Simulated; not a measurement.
# F5CuSn, PBEsol with spin-orbit coupling: a self-consistent calculation at fixed positions

Program: an electronic-structure code (development build), plane waves with its own PAW datasets. The cell is a crystal's, with a point defect. It was generated, and needn't be a real material.

## Input

Lengths are in Å, energies in eV and positions fractional. Keys for the starting density, mixing and convergence are left out.

```yaml
crystal:
  lattice:
    - [2.52651, 4.358839, 0.034151]
    - [-2.526024, 4.358558, 0.10259]
    - [-2.587643, 1.523649, 4.393158]
  atoms:
    - { symbol: F, position: [0.437361, 0.539897, 0.238441] }
    - { symbol: F, position: [0.006975, 0.149104, 0.253367] }
    - { symbol: F, position: [0.601136, 0.401112, 0.754676] }
    - { symbol: F, position: [0.951894, 0.886026, 0.741319] }
    - { symbol: F, position: [0.173624, 0.247603, 0.727808] }
    - { symbol: Cu, position: [0.514159, 0.967667, 0.541166], spin: 1, spin_axis: [-0.48627, 0.28633, 0.82557] }
    - { symbol: Sn, position: [0.985002, 0.986913, 0.987369] }
kpoints:
  mp_grid: { grid: [4, 5, 4], shift: [0.5, 0.0, 0.5] }
magnetization:
  noncollinear: true
  spin_orbit: true
scf:
  occupations: { method: fermi_dirac, width: 0.0625 }
hamiltonian:
  pseudopotentials: { kind: paw_fr }
  xc: pbesol
basis:
  ecutwfc: 420
```

## Result

- Free energy: -16539.0081 eV per cell, -2362.7154 eV per atom (its zero depends on the PAW datasets)
- Energy extrapolated to zero smearing: -16538.9979 eV per cell
- Valence electrons: 68
- k-points at the start of the run: 80
- Spin: spinor wavefunctions, with every site's spin moment under 0.01 μB

Electrons near each atom are the smooth valence density's integral over a sphere (radii in Å: F 0.96, Cu 1.40, Sn 1.40). The spheres may overlap, only waves up to 11 Å⁻¹ are summed, and the values aren't ionic charges.

| Atom | Electrons |
|---|---|
| F 1 | 6.67 |
| F 2 | 6.67 |
| F 3 | 6.84 |
| F 4 | 6.92 |
| F 5 | 6.72 |
| Cu 6 | 17.99 |
| Sn 7 | 14.08 |

Long-wave Fourier components of the smooth valence density, as its integral over the cell times exp(-iG·r), in electrons:

| h k l | d, Å | Re | Im |
|---|---|---|---|
| 0 0 1 | 4.333 | -6.47 | 11.3 |
| 0 1 1 | 4.192 | -5.14 | 5.26 |
| 1 0 0 | 4.134 | -2.07 | -0.36 |
| 1 1 0 | 4.092 | 7.20 | -2.21 |
| 1 1 1 | 3.674 | 19.2 | -5.07 |
| 1 0 -1 | 3.641 | 25.8 | 0.15 |
| 0 1 0 | 3.560 | 21.7 | -4.99 |
| 0 1 2 | 2.659 | 21.6 | 5.05 |
| 1 0 1 | 2.598 | 16.4 | -0.26 |
| 1 1 -1 | 2.566 | 25.9 | 10.3 |
| 1 -1 -1 | 2.526 | 8.51 | -4.50 |
| 2 1 0 | 2.519 | 11.7 | 5.99 |
| 1 2 1 | 2.517 | 9.57 | 1.55 |
| 1 1 2 | 2.265 | -15.7 | 8.90 |

This state isn't known to be the ground state.
